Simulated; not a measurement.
# Sc6RhTe2, r2SCAN: a self-consistent calculation at fixed positions

Program: an electronic-structure code (development build), plane waves with its own PAW datasets. The cell is strained, with displaced atoms. It was generated, and needn't be a real material.

## Input

Lengths are in Å, energies in eV and positions fractional. Keys for the starting density, mixing and convergence are left out.

```yaml
crystal:
  lattice:
    - [3.772385, 6.662329, -0.160489]
    - [-3.999921, 6.793697, -0.167279]
    - [0.003376, -0.094101, 3.754631]
  atoms:
    - { symbol: Sc, position: [0.269635, 0.739291, 0.01301] }
    - { symbol: Sc, position: [0.73241, 0.003033, 0.998996] }
    - { symbol: Sc, position: [0.006069, 0.271571, 0.045401] }
    - { symbol: Sc, position: [0.587652, 0.367295, 0.504432] }
    - { symbol: Sc, position: [0.40362, 0.99849, 0.500745] }
    - { symbol: Sc, position: [0.009677, 0.607324, 0.447971] }
    - { symbol: Rh, position: [0.003306, 0.00215, 0.522505] }
    - { symbol: Te, position: [0.336056, 0.336, 0.029938] }
    - { symbol: Te, position: [0.642947, 0.667984, 0.002976] }
kpoints:
  mp_grid: { grid: [3, 3, 5], shift: [0.0, 0.5, 0.5] }
magnetization:
  spin_polarized: false
scf:
  occupations: { method: fermi_dirac }
  lower_state_search: "off"
hamiltonian:
  pseudopotentials: { kind: paw }
  xc: r2scan
basis:
  ecutwfc: 500
```

## Result

- Free energy: -33254.9138 eV per cell, -3694.9904 eV per atom (its zero depends on the PAW datasets)
- Energy extrapolated to zero smearing: -33254.7732 eV per cell
- Valence electrons: 115
- k-points at the start of the run: 23
- Spin: not polarised

Electrons near each atom are the smooth valence density's integral over a sphere (radii in Å: Sc 1.40, Rh 1.40, Te 1.40). The spheres may overlap, only waves up to 11 Å⁻¹ are summed, and the values aren't ionic charges.

| Atom | Electrons |
|---|---|
| Sc 1 | 9.63 |
| Sc 2 | 9.57 |
| Sc 3 | 9.52 |
| Sc 4 | 9.58 |
| Sc 5 | 9.51 |
| Sc 6 | 9.49 |
| Rh 7 | 16.25 |
| Te 8 | 14.44 |
| Te 9 | 14.34 |

Long-wave Fourier components of the smooth valence density, as its integral over the cell times exp(-iG·r), in electrons:

| h k l | d, Å | Re | Im |
|---|---|---|---|
| 0 1 0 | 6.826 | 4.64 | -1.18 |
| 1 1 0 | 6.719 | 4.93 | 2.00 |
| 1 0 0 | 6.630 | 0.31 | -2.76 |
| 1 2 0 | 3.938 | 19.4 | -0.94 |
| 1 -1 0 | 3.885 | 15.0 | 2.19 |
| 2 1 0 | 3.825 | 14.4 | 0.01 |
| 0 0 1 | 3.751 | 9.43 | -5.33 |
| 0 2 0 | 3.413 | 2.64 | 0.86 |
| 2 2 0 | 3.360 | 0.80 | 1.53 |
| 1 1 -1 | 3.346 | -12.3 | -6.85 |
| 0 1 -1 | 3.324 | -12.1 | -3.11 |
| 2 0 0 | 3.315 | 10.3 | -2.36 |
| 1 0 -1 | 3.299 | -10.7 | 1.58 |
| 0 1 1 | 3.253 | -14.5 | 6.19 |

This state isn't known to be the ground state.
